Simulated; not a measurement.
# YbSb3, a composed functional: a self-consistent calculation at fixed positions

Program: an electronic-structure code (development build), plane waves with its own PAW datasets. The system is an isolated atom, molecule or cluster in a periodic box.

## Input

Lengths are in Å, energies in eV and positions fractional. Keys for the starting density, mixing and convergence are left out.

```yaml
crystal:
  lattice:
    - [17.002018, 0.0, 0.0]
    - [0.0, 17.002018, 0.0]
    - [0.0, 0.0, 17.002018]
  atoms:
    - { symbol: Yb, position: [0.5, 0.5, 0.5], spin: 1 }
    - { symbol: Sb, position: [0.499986501, 0.655884872, 0.615478168] }
    - { symbol: Sb, position: [0.365020098, 0.577930745, 0.384521832] }
    - { symbol: Sb, position: [0.364993099, 0.422069255, 0.615478168] }
kpoints:
  mp_grid: { grid: [1, 1, 1], shift: [0.0, 0.0, 0.0] }
magnetization:
  spin_polarized: true
scf:
  occupations: { method: fermi_dirac }
hamiltonian:
  pseudopotentials: { kind: paw }
  xc: { exchange: { slater: 0.14, pbe: 0.86 }, correlation: pbe }
total_charge: -1
basis:
  ecutwfc: 420
```

## Result

- Free energy: -33113.1628 eV per cell, -8278.2907 eV per atom (its zero depends on the PAW datasets)
- Energy extrapolated to zero smearing: -33113.0371 eV per cell
- Valence electrons: 70
- k-points at the start of the run: 1
- Spin: collinear
- Total spin moment of the cell: about 1.8 μB

Electrons near each atom are the smooth valence density's integral over a sphere (radii in Å: Yb 1.40, Sb 1.40). The spheres may overlap, only waves up to 11 Å⁻¹ are summed, and the values aren't ionic charges. The spin moments are the program's own, from other spheres that don't overlap.

| Atom | Electrons | Spin moment, μB |
|---|---|---|
| Yb 1 | 21.93 | 0.04 |
| Sb 2 | 12.90 | 0.87 |
| Sb 3 | 12.90 | 0.89 |
| Sb 4 | 12.89 | -0.85 |

Long-wave Fourier components of the smooth valence density, as its integral over the cell times exp(-iG·r), in electrons:

| h k l | d, Å | Re | Im |
|---|---|---|---|
| 0 0 1 | 17.002 | -57.1 | 10.0 |
| 0 1 0 | 17.002 | -58.3 | 12.5 |
| 1 0 0 | 17.002 | -58.3 | -22.6 |
| 0 1 1 | 12.022 | 49.6 | -14.6 |
| 0 1 -1 | 12.022 | 47.4 | -3.72 |
| 1 0 1 | 12.022 | 48.5 | 6.75 |
| 1 0 -1 | 12.022 | 48.6 | 26.3 |
| 1 1 0 | 12.022 | 48.3 | 7.27 |
| 1 -1 0 | 12.022 | 48.4 | 31.8 |
| 1 1 1 | 9.816 | -39.1 | -6.77 |
| 1 1 -1 | 9.816 | -43.2 | -3.87 |
| 1 -1 1 | 9.816 | -43.2 | -11.1 |
| 1 -1 -1 | 9.816 | -39.3 | -35.3 |
| 0 0 2 | 8.501 | 27.2 | -14.0 |

This state isn't known to be the ground state.
